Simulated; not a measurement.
# YbB2Ru3, r2SCAN: a self-consistent calculation at fixed positions

Program: an electronic-structure code (development build), plane waves with its own PAW datasets. The cell matches entry 4331432 of the Crystallography Open Database, at 0.993 times its volume per atom.

## Input

Lengths are in Å, energies in eV and positions fractional. Keys for the starting density, mixing and convergence are left out.

```yaml
crystal:
  lattice:
    - [2.720776, 4.71252, 0.0]
    - [-2.720776, 4.71252, 0.0]
    - [0.0, 0.0, 2.996146]
  atoms:
    - { symbol: Yb, position: [0.0, 0.0, 0.0] }
    - { symbol: B, position: [0.3333, 0.3334, 0.0] }
    - { symbol: B, position: [0.6666, 0.6667, 0.0] }
    - { symbol: Ru, position: [0.5, 0.5, 0.5] }
    - { symbol: Ru, position: [0.5, 0.0, 0.5] }
    - { symbol: Ru, position: [0.0, 0.5, 0.5] }
kpoints:
  mp_grid: { grid: [4, 4, 6], shift: [0.0, 0.0, 0.0] }
magnetization:
  spin_polarized: false
scf:
  occupations: { method: fermi_dirac }
  lower_state_search: standard
hamiltonian:
  pseudopotentials: { kind: paw }
  xc: r2scan
basis:
  ecutwfc: 500
```

## Result

- Free energy: -31793.6692 eV per cell, -5298.9449 eV per atom (its zero depends on the PAW datasets)
- Energy extrapolated to zero smearing: -31793.5561 eV per cell
- Valence electrons: 78
- k-points at the start of the run: 28
- Spin: not polarised

Electrons near each atom are the smooth valence density's integral over a sphere (radii in Å: Yb 1.40, B 1.15, Ru 1.40). The spheres may overlap, only waves up to 11 Å⁻¹ are summed, and the values aren't ionic charges.

| Atom | Electrons |
|---|---|
| Yb 1 | 22.14 |
| B 2 | 3.23 |
| B 3 | 3.23 |
| Ru 4 | 15.59 |
| Ru 5 | 15.59 |
| Ru 6 | 15.59 |

Long-wave Fourier components of the smooth valence density, as its integral over the cell times exp(-iG·r), in electrons:

| h k l | d, Å | Re | Im |
|---|---|---|---|
| 0 1 0 | 4.713 | 5.03 | 0.00 |
| 1 0 0 | 4.713 | 5.03 | 0.00 |
| 1 1 0 | 4.713 | 5.03 | 0.00 |
| 0 0 1 | 2.996 | -9.77 | 0.00 |
| 1 -1 0 | 2.721 | 8.79 | 0.00 |
| 1 2 0 | 2.721 | 8.79 | 0.00 |
| 2 1 0 | 2.721 | 8.79 | 0.00 |
| 0 1 1 | 2.528 | 21.7 | 0.00 |
| 0 1 -1 | 2.528 | 21.7 | 0.00 |
| 1 0 1 | 2.528 | 21.7 | 0.00 |
| 1 0 -1 | 2.528 | 21.7 | 0.00 |
| 1 1 1 | 2.528 | 21.7 | 0.00 |
| 1 1 -1 | 2.528 | 21.7 | 0.00 |
| 0 2 0 | 2.356 | 35.0 | 0.00 |

This state isn't known to be the ground state.
